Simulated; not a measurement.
# I3CsGe, r2SCAN with spin-orbit coupling: a self-consistent calculation at fixed positions

Program: an electronic-structure code (development build), plane waves with its own PAW datasets. The cell matches entry 4123710 of the Crystallography Open Database, at 1.018 times its volume per atom.

## Input

Lengths are in Å, energies in eV and positions fractional. Keys for the starting density, mixing and convergence are left out.

```yaml
crystal:
  lattice:
    - [4.204756, 2.427613, 3.558312]
    - [-4.204756, 2.427613, 3.558312]
    - [0.0, -4.855235, 3.558312]
  atoms:
    - { symbol: I, position: [0.50693, 0.99874, 0.50693] }
    - { symbol: I, position: [0.50693, 0.50693, 0.99874] }
    - { symbol: I, position: [0.99874, 0.50693, 0.50693] }
    - { symbol: Cs, position: [0.01, 0.01, 0.01] }
    - { symbol: Ge, position: [0.53943, 0.53943, 0.53943] }
kpoints:
  mp_grid: { grid: [3, 3, 3], shift: [0.0, 0.0, 0.0] }
magnetization:
  noncollinear: true
  spin_orbit: true
scf:
  occupations: { method: fermi_dirac }
hamiltonian:
  pseudopotentials: { kind: paw_fr }
  xc: r2scan
basis:
  ecutwfc: 500
```

## Result

- Free energy: -32526.1061 eV per cell, -6505.2212 eV per atom (its zero depends on the PAW datasets)
- Energy extrapolated to zero smearing: -32526.1061 eV per cell
- Valence electrons: 74
- k-points at the start of the run: 6
- Spin: spinor wavefunctions, with every site's spin moment under 0.01 μB

Electrons near each atom are the smooth valence density's integral over a sphere (radii in Å: I 1.40, Cs 1.40, Ge 1.40). The spheres may overlap, only waves up to 11 Å⁻¹ are summed, and the values aren't ionic charges.

| Atom | Electrons |
|---|---|
| I 1 | 15.10 |
| I 2 | 15.10 |
| I 3 | 15.10 |
| Cs 4 | 6.65 |
| Ge 5 | 12.55 |

Long-wave Fourier components of the smooth valence density, as its integral over the cell times exp(-iG·r), in electrons:

| h k l | d, Å | Re | Im |
|---|---|---|---|
| 0 0 1 | 6.016 | -20.2 | 4.01 |
| 1 0 0 | 6.016 | -20.2 | 4.01 |
| 0 1 0 | 6.016 | -20.2 | 4.01 |
| 1 0 1 | 4.305 | 1.86 | -6.17 |
| 0 1 1 | 4.305 | 1.86 | -6.17 |
| 1 1 0 | 4.305 | 1.86 | -6.17 |
| 0 1 -1 | 4.205 | 3.23 | 0.00 |
| 1 0 -1 | 4.205 | 3.23 | 0.00 |
| 1 -1 0 | 4.205 | 3.23 | 0.00 |
| 1 1 1 | 3.558 | 30.7 | 3.56 |
| 1 -1 1 | 3.446 | 27.6 | 1.39 |
| 1 -1 -1 | 3.446 | 27.6 | -1.39 |
| 1 1 -1 | 3.446 | 27.6 | 1.39 |
| 0 0 2 | 3.008 | 41.7 | -6.49 |

This state isn't known to be the ground state.
